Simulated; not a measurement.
# Mg2Ti2F6, PBE: a self-consistent calculation at fixed positions

Program: an electronic-structure code (development build), plane waves with its own PAW datasets. The cell is a known structure type with other elements put in, then strained and with its atoms displaced. It was generated, and needn't be a real material.

## Input

Lengths are in Å, energies in eV and positions fractional. Keys for the starting density, mixing and convergence are left out.

```yaml
crystal:
  lattice:
    - [5.278284, 0.082762, 0.03521]
    - [-2.567468, 4.602468, -0.082629]
    - [-2.582978, 1.437749, 4.931276]
  atoms:
    - { symbol: Mg, position: [0.343335, 0.65188, 0.038921] }
    - { symbol: Mg, position: [0.631802, 0.344574, 0.937654] }
    - { symbol: Ti, position: [0.127511, 0.867525, 0.41509] }
    - { symbol: Ti, position: [0.842874, 0.140899, 0.564848] }
    - { symbol: F, position: [0.571443, 0.8024, 0.726814] }
    - { symbol: F, position: [0.207776, 0.014785, 0.738949] }
    - { symbol: F, position: [0.954262, 0.464828, 0.742305] }
    - { symbol: F, position: [0.437905, 0.24225, 0.252416] }
    - { symbol: F, position: [0.791277, 0.959675, 0.249661] }
    - { symbol: F, position: [0.034457, 0.560422, 0.274965] }
kpoints:
  mp_grid: { grid: [4, 4, 4], shift: [0.0, 0.0, 0.0] }
magnetization:
  spin_polarized: false
scf:
  occupations: { method: fermi_dirac }
  lower_state_search: "off"
hamiltonian:
  pseudopotentials: { kind: paw }
  xc: pbe
basis:
  ecutwfc: 420
```

## Result

- Free energy: -13700.6681 eV per cell, -1370.0668 eV per atom (its zero depends on the PAW datasets)
- Energy extrapolated to zero smearing: -13700.4757 eV per cell
- Valence electrons: 86
- k-points at the start of the run: 36
- Spin: not polarised

Electrons near each atom are the smooth valence density's integral over a sphere (radii in Å: Mg 1.40, Ti 1.40, F 0.96). The spheres may overlap, only waves up to 11 Å⁻¹ are summed, and the values aren't ionic charges.

| Atom | Electrons |
|---|---|
| Mg 1 | 9.10 |
| Mg 2 | 9.03 |
| Ti 3 | 11.81 |
| Ti 4 | 11.43 |
| F 5 | 6.78 |
| F 6 | 6.77 |
| F 7 | 6.75 |
| F 8 | 6.75 |
| F 9 | 6.80 |
| F 10 | 6.77 |

Long-wave Fourier components of the smooth valence density, as its integral over the cell times exp(-iG·r), in electrons:

| h k l | d, Å | Re | Im |
|---|---|---|---|
| 0 0 1 | 4.969 | -3.99 | 0.12 |
| 0 1 0 | 4.467 | 5.56 | 1.11 |
| 1 0 0 | 4.436 | 5.38 | 1.01 |
| 1 -1 -1 | 4.300 | 4.03 | 2.78 |
| 1 0 -1 | 3.949 | -13.1 | -0.19 |
| 1 -1 0 | 3.913 | -11.9 | -2.17 |
| 0 1 1 | 3.891 | -14.1 | -0.11 |
| 0 1 -1 | 2.946 | -18.7 | -0.25 |
| 1 0 1 | 2.905 | -21.4 | -3.44 |
| 1 -1 -2 | 2.841 | -21.5 | 3.88 |
| 1 1 0 | 2.706 | 13.5 | 3.57 |
| 2 -1 -1 | 2.638 | 11.7 | 3.32 |
| 1 -2 -1 | 2.633 | 12.8 | 1.19 |
| 1 -1 1 | 2.519 | -3.61 | -2.64 |

This state isn't known to be the ground state.
